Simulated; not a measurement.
# Ge4F8, PBE: a self-consistent calculation at fixed positions

Program: an electronic-structure code (development build), plane waves with its own PAW datasets. The cell is disordered. It was generated, and needn't be a real material.

## Input

Lengths are in Å, energies in eV and positions fractional. Keys for the starting density, mixing and convergence are left out.

```yaml
crystal:
  lattice:
    - [6.034125, 0.149608, 1.378947]
    - [0.238341, 5.609236, 1.331205]
    - [0.55456, -1.242832, 6.153669]
  atoms:
    - { symbol: Ge, position: [0.426048, 0.298915, 0.948445] }
    - { symbol: Ge, position: [0.765999, 0.676022, 0.785694] }
    - { symbol: Ge, position: [0.904278, 0.160814, 0.582953] }
    - { symbol: Ge, position: [0.884103, 0.968485, 0.138046] }
    - { symbol: F, position: [0.596217, 0.366598, 0.276012] }
    - { symbol: F, position: [0.340567, 0.852955, 0.019311] }
    - { symbol: F, position: [0.154377, 0.768609, 0.38132] }
    - { symbol: F, position: [0.034952, 0.332367, 0.891213] }
    - { symbol: F, position: [0.920567, 0.487207, 0.264433] }
    - { symbol: F, position: [0.506182, 0.077435, 0.503735] }
    - { symbol: F, position: [0.29948, 0.80938, 0.686913] }
    - { symbol: F, position: [0.520346, 0.740716, 0.335863] }
kpoints:
  mp_grid: { grid: [3, 3, 3], shift: [0.5, 0.5, 0.5] }
magnetization:
  spin_polarized: false
scf:
  occupations: { method: fermi_dirac }
  lower_state_search: "off"
hamiltonian:
  pseudopotentials: { kind: paw }
  xc: pbe
basis:
  ecutwfc: 420
```

## Result

- Free energy: -23630.0025 eV per cell, -1969.1669 eV per atom (its zero depends on the PAW datasets)
- Energy extrapolated to zero smearing: -23629.8415 eV per cell
- Valence electrons: 112
- k-points at the start of the run: 14
- Spin: not polarised

Electrons near each atom are the smooth valence density's integral over a sphere (radii in Å: Ge 1.40, F 0.96). The spheres may overlap, only waves up to 11 Å⁻¹ are summed, and the values aren't ionic charges.

| Atom | Electrons |
|---|---|
| Ge 1 | 12.02 |
| Ge 2 | 12.15 |
| Ge 3 | 12.15 |
| Ge 4 | 12.07 |
| F 5 | 6.48 |
| F 6 | 6.53 |
| F 7 | 6.47 |
| F 8 | 6.58 |
| F 9 | 6.53 |
| F 10 | 6.48 |
| F 11 | 6.46 |
| F 12 | 6.44 |

Long-wave Fourier components of the smooth valence density, as its integral over the cell times exp(-iG·r), in electrons:

| h k l | d, Å | Re | Im |
|---|---|---|---|
| 0 0 1 | 6.015 | 4.04 | -1.17 |
| 1 0 0 | 5.874 | 1.27 | 10.8 |
| 0 1 0 | 5.732 | 7.46 | 1.84 |
| 1 0 1 | 5.010 | 0.00 | -3.76 |
| 1 1 0 | 4.346 | 8.19 | -5.19 |
| 0 1 1 | 4.156 | -3.14 | -4.90 |
| 0 1 -1 | 4.143 | -9.62 | -2.60 |
| 1 1 1 | 3.964 | -0.67 | -4.22 |
| 1 -1 0 | 3.895 | -2.51 | -1.51 |
| 1 0 -1 | 3.691 | -4.74 | -5.32 |
| 1 -1 1 | 3.605 | 15.9 | -1.45 |
| 1 1 -1 | 3.202 | -17.8 | 19.5 |
| 1 0 2 | 3.072 | -0.53 | -30.9 |
| 2 0 1 | 3.015 | -10.3 | -1.97 |

This state isn't known to be the ground state.
